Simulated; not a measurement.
# Sr2F2Cl2, PBEsol: a self-consistent calculation at fixed positions

Program: an electronic-structure code (development build), plane waves with its own PAW datasets. The cell is strained, with displaced atoms. It was generated, and needn't be a real material.

## Input

Lengths are in Å, energies in eV and positions fractional. Keys for the starting density, mixing and convergence are left out.

```yaml
crystal:
  lattice:
    - [4.007233, -0.090125, 0.080719]
    - [-0.090125, 4.049377, -0.046013]
    - [0.136124, -0.077596, 6.89511]
  atoms:
    - { symbol: Sr, position: [0.227908, 0.24545, 0.203455] }
    - { symbol: Sr, position: [0.762984, 0.744103, 0.793105] }
    - { symbol: F, position: [0.758007, 0.235416, 0.99275] }
    - { symbol: F, position: [0.252708, 0.762915, 0.999099] }
    - { symbol: Cl, position: [0.250203, 0.249795, 0.644047] }
    - { symbol: Cl, position: [0.756838, 0.748649, 0.362036] }
kpoints:
  mp_grid: { grid: [5, 5, 3], shift: [0.0, 0.0, 0.0] }
magnetization:
  spin_polarized: false
scf:
  occupations: { method: tetrahedron }
  lower_state_search: "off"
hamiltonian:
  pseudopotentials: { kind: paw }
  xc: pbesol
basis:
  ecutwfc: 420
```

## Result

- Free energy: -10720.9049 eV per cell, -1786.8175 eV per atom (its zero depends on the PAW datasets)
- Valence electrons: 48
- k-points at the start of the run: 38
- Spin: not polarised

Electrons near each atom are the smooth valence density's integral over a sphere (radii in Å: Sr 1.40, F 0.96, Cl 1.28). The spheres may overlap, only waves up to 11 Å⁻¹ are summed, and the values aren't ionic charges.

| Atom | Electrons |
|---|---|
| Sr 1 | 8.06 |
| Sr 2 | 8.08 |
| F 3 | 6.72 |
| F 4 | 6.72 |
| Cl 5 | 6.26 |
| Cl 6 | 6.26 |

Long-wave Fourier components of the smooth valence density, as its integral over the cell times exp(-iG·r), in electrons:

| h k l | d, Å | Re | Im |
|---|---|---|---|
| 0 0 1 | 6.890 | 10.2 | 0.56 |
| 0 1 0 | 4.046 | 0.98 | 0.01 |
| 1 0 0 | 4.002 | 1.78 | 0.03 |
| 0 1 -1 | 3.522 | 4.70 | 0.06 |
| 1 0 1 | 3.521 | -3.66 | -0.67 |
| 0 1 1 | 3.457 | -2.56 | -0.51 |
| 0 0 2 | 3.445 | 0.97 | 0.47 |
| 1 0 -1 | 3.403 | 4.38 | 0.19 |
| 1 -1 0 | 2.910 | 4.90 | 0.20 |
| 1 1 0 | 2.784 | -4.17 | -0.70 |
| 1 -1 1 | 2.724 | -11.2 | 0.35 |
| 1 0 2 | 2.663 | -10.9 | 0.09 |
| 0 1 -2 | 2.651 | 10.4 | 0.26 |
| 1 -1 -1 | 2.640 | -12.3 | 0.66 |

This state isn't known to be the ground state.
